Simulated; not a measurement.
# Mn2Br4, PBE: a self-consistent calculation at fixed positions

Program: an electronic-structure code (development build), plane waves with its own PAW datasets. The cell is strained, with displaced atoms. It was generated, and needn't be a real material.

## Input

Lengths are in Å, energies in eV and positions fractional. Keys for the starting density, mixing and convergence are left out.

```yaml
crystal:
  lattice:
    - [5.693436, 3.368509, 0.046222]
    - [-1.876069, 3.330848, -0.071667]
    - [0.095515, -0.07895, 6.352865]
  atoms:
    - { symbol: Mn, position: [0.012948, 0.049307, 0.018868] }
    - { symbol: Mn, position: [0.49057, 0.521297, 0.992778] }
    - { symbol: Br, position: [0.167601, 0.446969, 0.274455] }
    - { symbol: Br, position: [0.656146, 0.991606, 0.254457] }
    - { symbol: Br, position: [0.335857, 0.989771, 0.717363] }
    - { symbol: Br, position: [0.82593, 0.527163, 0.698168] }
kpoints:
  mp_grid: { grid: [3, 5, 3], shift: [0.5, 0.5, 0.0] }
magnetization:
  spin_polarized: false
scf:
  occupations: { method: fermi_dirac, width: 0.1189 }
  lower_state_search: "off"
hamiltonian:
  pseudopotentials: { kind: paw }
  xc: pbe
basis:
  ecutwfc: 420
```

## Result

- Free energy: -18928.3871 eV per cell, -3154.7312 eV per atom (its zero depends on the PAW datasets)
- Energy extrapolated to zero smearing: -18928.0341 eV per cell
- Valence electrons: 58
- k-points at the start of the run: 23
- Spin: not polarised

Electrons near each atom are the smooth valence density's integral over a sphere (radii in Å: Mn 1.40, Br 1.40). The spheres may overlap, only waves up to 11 Å⁻¹ are summed, and the values aren't ionic charges.

| Atom | Electrons |
|---|---|
| Mn 1 | 13.86 |
| Mn 2 | 13.84 |
| Br 3 | 6.02 |
| Br 4 | 5.98 |
| Br 5 | 5.98 |
| Br 6 | 5.95 |

Long-wave Fourier components of the smooth valence density, as its integral over the cell times exp(-iG·r), in electrons:

| h k l | d, Å | Re | Im |
|---|---|---|---|
| 1 0 0 | 6.613 | -0.69 | -1.91 |
| 0 0 1 | 6.349 | 22.9 | -1.26 |
| 1 0 1 | 4.613 | -0.88 | -3.82 |
| 1 0 -1 | 4.548 | -0.34 | 0.24 |
| 0 1 0 | 3.820 | -0.20 | -2.17 |
| 1 1 0 | 3.339 | 12.9 | -5.82 |
| 0 1 -1 | 3.328 | 2.41 | -0.11 |
| 2 0 0 | 3.307 | 15.1 | -0.77 |
| 1 -1 0 | 3.277 | 16.1 | 4.77 |
| 0 1 1 | 3.221 | -1.81 | -3.66 |
| 0 0 2 | 3.175 | 9.45 | -3.69 |
| 1 1 -1 | 2.987 | 12.7 | -4.09 |
| 1 -1 1 | 2.960 | 30.5 | 3.96 |
| 2 0 1 | 2.950 | 11.6 | -2.36 |

This state isn't known to be the ground state.
